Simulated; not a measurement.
# Ni3Y3Pd3, PBE: a self-consistent calculation at fixed positions

Program: an electronic-structure code (development build), plane waves with its own PAW datasets. The cell is a known structure type with other elements put in, then strained and with its atoms displaced. It was generated, and needn't be a real material.

## Input

Lengths are in Å, energies in eV and positions fractional. Keys for the starting density, mixing and convergence are left out.

```yaml
crystal:
  lattice:
    - [3.526349, 5.930765, 0.016648]
    - [-3.314346, 5.808365, 0.096608]
    - [-0.048994, 0.040065, 4.201651]
  atoms:
    - { symbol: Ni, position: [0.341771, 0.325314, 0.478832] }
    - { symbol: Ni, position: [0.666182, 0.667335, 0.495139] }
    - { symbol: "Y", position: [0.591863, 0.433744, 0.005732] }
    - { symbol: "Y", position: [0.43172, 0.011114, 0.015217] }
    - { symbol: "Y", position: [0.992465, 0.583972, 0.001508] }
    - { symbol: Ni, position: [0.006294, 0.020462, 0.011587] }
    - { symbol: Pd, position: [0.256427, 0.740301, 0.510772] }
    - { symbol: Pd, position: [0.765402, 0.011226, 0.533254] }
    - { symbol: Pd, position: [0.986697, 0.248233, 0.493993] }
kpoints:
  mp_grid: { grid: [3, 3, 4], shift: [0.5, 0.0, 0.5] }
magnetization:
  spin_polarized: false
scf:
  occupations: { method: fermi_dirac }
  lower_state_search: "off"
hamiltonian:
  pseudopotentials: { kind: paw }
  xc: pbe
basis:
  ecutwfc: 420
```

## Result

- Free energy: -49988.5364 eV per cell, -5554.2818 eV per atom (its zero depends on the PAW datasets)
- Energy extrapolated to zero smearing: -49988.4331 eV per cell
- Valence electrons: 141
- k-points at the start of the run: 18
- Spin: not polarised

Electrons near each atom are the smooth valence density's integral over a sphere (radii in Å: Ni 1.38, Y 1.40, Pd 1.40). The spheres may overlap, only waves up to 11 Å⁻¹ are summed, and the values aren't ionic charges.

| Atom | Electrons |
|---|---|
| Ni 1 | 17.58 |
| Ni 2 | 17.63 |
| Y 3 | 8.89 |
| Y 4 | 8.87 |
| Y 5 | 8.83 |
| Ni 6 | 17.56 |
| Pd 7 | 17.29 |
| Pd 8 | 17.32 |
| Pd 9 | 17.37 |

Long-wave Fourier components of the smooth valence density, as its integral over the cell times exp(-iG·r), in electrons:

| h k l | d, Å | Re | Im |
|---|---|---|---|
| 1 0 0 | 6.002 | 9.46 | 2.63 |
| 1 1 0 | 5.866 | 12.6 | -3.02 |
| 0 1 0 | 5.815 | 8.95 | -3.39 |
| 0 0 1 | 4.200 | -36.5 | -1.30 |
| 1 0 -1 | 3.459 | 14.8 | -1.35 |
| 0 1 1 | 3.455 | 8.69 | 1.81 |
| 2 1 0 | 3.449 | 27.0 | -15.0 |
| 1 1 1 | 3.447 | 5.29 | -0.72 |
| 1 0 1 | 3.424 | 8.46 | -0.13 |
| 1 -1 0 | 3.418 | 22.8 | 15.6 |
| 1 1 -1 | 3.383 | 9.83 | -4.28 |
| 0 1 -1 | 3.357 | 14.2 | -2.88 |
| 1 2 0 | 3.342 | 23.4 | 11.8 |
| 2 0 0 | 3.001 | 0.48 | 4.33 |

This state isn't known to be the ground state.
